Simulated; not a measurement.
# SnYbNi2, a composed functional +U: a self-consistent calculation at fixed positions

Program: an electronic-structure code (development build), plane waves with its own PAW datasets. The cell is strained, with displaced atoms. It was generated, and needn't be a real material.

## Input

Lengths are in Å, energies in eV and positions fractional. Keys for the starting density, mixing and convergence are left out.

```yaml
crystal:
  lattice:
    - [0.002234, 3.146908, 3.15896]
    - [3.172315, 0.015327, 3.145867]
    - [3.177165, 3.138665, 0.010477]
  atoms:
    - { symbol: Sn, position: [0.022877, 0.046505, 0.948701] }
    - { symbol: Yb, position: [0.503895, 0.467341, 0.542561] }
    - { symbol: Ni, position: [0.238373, 0.246669, 0.228119] }
    - { symbol: Ni, position: [0.80648, 0.724751, 0.723868] }
kpoints:
  mp_grid: { grid: [5, 5, 5], shift: [0.0, 0.5, 0.5] }
magnetization:
  spin_polarized: false
scf:
  occupations: { method: fermi_dirac, width: 0.0274 }
hamiltonian:
  pseudopotentials: { kind: paw }
  xc: { exchange: { b88: 0.66, rpbe: 0.34 }, correlation: lyp }
  hubbard:
    projectors: all-electron-ortho-atomic
    sites:
      - { species: Ni, l: d, u_eff: 2.79 }
      - { species: Yb, l: f, u_eff: 3.24 }
basis:
  ecutwfc: 420
```

## Result

- Free energy: -31538.8871 eV per cell, -7884.7218 eV per atom (its zero depends on the PAW datasets)
- Energy extrapolated to zero smearing: -31538.8826 eV per cell
- Valence electrons: 74
- k-points at the start of the run: 63
- Spin: not polarised

Electrons near each atom are the smooth valence density's integral over a sphere (radii in Å: Sn 1.40, Yb 1.40, Ni 1.38). The spheres may overlap, only waves up to 11 Å⁻¹ are summed, and the values aren't ionic charges.

| Atom | Electrons |
|---|---|
| Sn 1 | 12.54 |
| Yb 2 | 22.50 |
| Ni 3 | 17.84 |
| Ni 4 | 17.85 |

Eigenvalues of the Hubbard occupation matrices (for one spin):

- Yb 2 4f: 0.98 0.98 0.98 0.99 0.99 0.99 0.99
- Ni 3 3d: 0.88 0.89 0.92 0.92 0.93
- Ni 4 3d: 0.88 0.89 0.92 0.92 0.92

Long-wave Fourier components of the smooth valence density, as its integral over the cell times exp(-iG·r), in electrons:

| h k l | d, Å | Re | Im |
|---|---|---|---|
| 1 1 1 | 3.650 | -12.7 | 0.12 |
| 1 0 0 | 3.647 | -2.62 | -1.81 |
| 0 0 1 | 3.634 | -9.03 | 7.79 |
| 0 1 0 | 3.627 | -10.9 | -6.64 |
| 0 1 1 | 3.174 | -1.67 | -7.52 |
| 1 1 0 | 3.147 | -3.33 | 0.86 |
| 1 0 1 | 3.135 | -2.88 | -3.64 |
| 1 0 -1 | 2.236 | 39.7 | -5.95 |
| 1 2 1 | 2.234 | 41.2 | 3.56 |
| 1 1 2 | 2.233 | 40.4 | 2.31 |
| 2 1 1 | 2.229 | 40.5 | -3.87 |
| 1 -1 0 | 2.228 | 40.2 | -7.19 |
| 0 1 -1 | 2.213 | 39.3 | 1.21 |
| 1 2 2 | 1.912 | -5.44 | 1.60 |

This state isn't known to be the ground state.
